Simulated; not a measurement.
# Zr3Ag3Ge3, PBE0: a self-consistent calculation at fixed positions

Program: an electronic-structure code (development build), plane waves with its own PAW datasets. The cell is a known structure type with other elements put in, then strained and with its atoms displaced. It was generated, and needn't be a real material.

## Input

Lengths are in Å, energies in eV and positions fractional. Keys for the starting density, mixing and convergence are left out.

```yaml
crystal:
  lattice:
    - [3.320272, 5.788213, -0.192577]
    - [-3.201497, 5.719639, -0.091829]
    - [-0.061726, -0.100603, 3.974997]
  atoms:
    - { symbol: Zr, position: [0.575048, 0.429755, 0.500362] }
    - { symbol: Zr, position: [0.447624, 0.00616, 0.50484] }
    - { symbol: Zr, position: [0.981667, 0.557698, 0.489894] }
    - { symbol: Ag, position: [0.241319, 0.74971, 0.99863] }
    - { symbol: Ag, position: [0.759502, 0.011446, 0.032538] }
    - { symbol: Ag, position: [0.003407, 0.245818, 0.020811] }
    - { symbol: Ge, position: [0.663741, 0.662374, 0.028519] }
    - { symbol: Ge, position: [0.347632, 0.326836, 0.014429] }
    - { symbol: Ge, position: [0.003017, 0.009865, 0.51229] }
kpoints:
  mp_grid: { grid: [2, 2, 3], shift: [0, 0, 0] }
magnetization:
  spin_polarized: false
scf:
  occupations: { method: fermi_dirac }
hamiltonian:
  pseudopotentials: { kind: paw }
  xc: pbe0
basis:
  ecutwfc: 420
```

## Result

The hybrid ran on the mesh above. Its free energy and density were then corrected to a 3×3×5 mesh, by adding the change that a PBE run showed between the two meshes.

- Free energy: -48226.5871 eV per cell, -5358.5097 eV per atom (its zero depends on the PAW datasets)
- Valence electrons: 135
- k-points at the start of the run: 8
- Spin: not polarised

Electrons near each atom are the smooth valence density's integral over a sphere (radii in Å: Zr 1.40, Ag 1.40, Ge 1.40). The spheres may overlap, only waves up to 11 Å⁻¹ are summed, and the values aren't ionic charges.

| Atom | Electrons |
|---|---|
| Zr 1 | 10.10 |
| Zr 2 | 10.07 |
| Zr 3 | 10.09 |
| Ag 4 | 18.51 |
| Ag 5 | 18.54 |
| Ag 6 | 18.59 |
| Ge 7 | 13.53 |
| Ge 8 | 13.52 |
| Ge 9 | 13.42 |

Long-wave Fourier components of the smooth valence density, as its integral over the cell times exp(-iG·r), in electrons:

| h k l | d, Å | Re | Im |
|---|---|---|---|
| 1 1 0 | 5.748 | 11.1 | -0.87 |
| 1 0 0 | 5.719 | 9.40 | 2.27 |
| 0 1 0 | 5.623 | 9.18 | -3.44 |
| 0 0 1 | 3.970 | 31.8 | -7.24 |
| 1 1 -1 | 3.345 | 1.58 | -0.13 |
| 1 0 -1 | 3.342 | -4.55 | -1.49 |
| 2 1 0 | 3.332 | 11.8 | -18.4 |
| 1 2 0 | 3.275 | 12.2 | 17.4 |
| 1 -1 0 | 3.259 | 9.78 | 14.6 |
| 0 1 1 | 3.246 | -2.37 | 0.11 |
| 0 1 -1 | 3.240 | -0.15 | 0.11 |
| 1 1 1 | 3.193 | 2.07 | 3.88 |
| 1 0 1 | 3.186 | 2.72 | -1.90 |
| 2 2 0 | 2.874 | 1.58 | 3.05 |

This state isn't known to be the ground state.
